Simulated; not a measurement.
# Ti4Sn4Ni4, a composed functional: a self-consistent calculation at fixed positions

Program: an electronic-structure code (development build), plane waves with its own PAW datasets. The cell is a crystal's, with a point defect. It was generated, and needn't be a real material.

## Input

Lengths are in Å, energies in eV and positions fractional. Keys for the starting density, mixing and convergence are left out.

```yaml
crystal:
  lattice:
    - [6.682076, -0.107198, -0.000702]
    - [-0.067417, 4.348101, 0.071914]
    - [-0.000753, 0.122622, 7.724253]
  atoms:
    - { symbol: Ti, position: [0.004199, 0.251035, 0.691298] }
    - { symbol: Ti, position: [0.500739, 0.745377, 0.185818] }
    - { symbol: Sn, position: [0.506809, 0.260859, 0.814947] }
    - { symbol: Ti, position: [0.993173, 0.748853, 0.31308] }
    - { symbol: Ni, position: [0.344443, 0.234367, 0.44032] }
    - { symbol: Ni, position: [0.152714, 0.746776, 0.943944] }
    - { symbol: Ni, position: [0.845666, 0.247598, 0.060411] }
    - { symbol: Ni, position: [0.65599, 0.763228, 0.556209] }
    - { symbol: Sn, position: [0.20664, 0.242562, 0.118702] }
    - { symbol: Sn, position: [0.289525, 0.746123, 0.6163] }
    - { symbol: Sn, position: [0.706565, 0.248959, 0.379178] }
    - { symbol: Ti, position: [0.795628, 0.748694, 0.876435] }
kpoints:
  mp_grid: { grid: [3, 4, 3], shift: [0.5, 0.5, 0.5] }
magnetization:
  spin_polarized: false
scf:
  occupations: { method: fermi_dirac }
  lower_state_search: "off"
hamiltonian:
  pseudopotentials: { kind: paw }
  xc: { exchange: pbe, correlation: vwn5 }
basis:
  ecutwfc: 420
```

## Result

- Free energy: -57900.3176 eV per cell, -4825.0265 eV per atom (its zero depends on the PAW datasets)
- Energy extrapolated to zero smearing: -57900.0659 eV per cell
- Valence electrons: 176
- k-points at the start of the run: 18
- Spin: not polarised

Electrons near each atom are the smooth valence density's integral over a sphere (radii in Å: Ti 1.40, Sn 1.40, Ni 1.38). The spheres may overlap, only waves up to 11 Å⁻¹ are summed, and the values aren't ionic charges.

| Atom | Electrons |
|---|---|
| Ti 1 | 10.63 |
| Ti 2 | 10.61 |
| Sn 3 | 12.27 |
| Ti 4 | 10.61 |
| Ni 5 | 17.69 |
| Ni 6 | 17.63 |
| Ni 7 | 17.63 |
| Ni 8 | 17.66 |
| Sn 9 | 12.54 |
| Sn 10 | 12.50 |
| Sn 11 | 12.55 |
| Ti 12 | 10.90 |

Long-wave Fourier components of the smooth valence density, as its integral over the cell times exp(-iG·r), in electrons:

| h k l | d, Å | Re | Im |
|---|---|---|---|
| 0 0 1 | 7.721 | -0.39 | -0.34 |
| 1 0 0 | 6.680 | -1.22 | -0.78 |
| 1 0 1 | 5.053 | 28.0 | -2.03 |
| 1 0 -1 | 5.050 | 26.0 | 0.01 |
| 0 1 0 | 4.345 | 1.87 | -2.55 |
| 0 0 2 | 3.861 | 22.4 | 0.05 |
| 0 1 1 | 3.840 | -17.2 | -3.16 |
| 0 1 -1 | 3.735 | 12.1 | -0.64 |
| 1 -1 0 | 3.696 | -1.41 | -1.30 |
| 1 1 0 | 3.591 | 0.12 | 1.29 |
| 1 -1 -1 | 3.369 | -18.3 | 0.37 |
| 1 0 2 | 3.343 | -2.13 | -2.89 |
| 1 0 -2 | 3.342 | 2.75 | -0.02 |
| 2 0 0 | 3.340 | -18.2 | -1.35 |

This state isn't known to be the ground state.
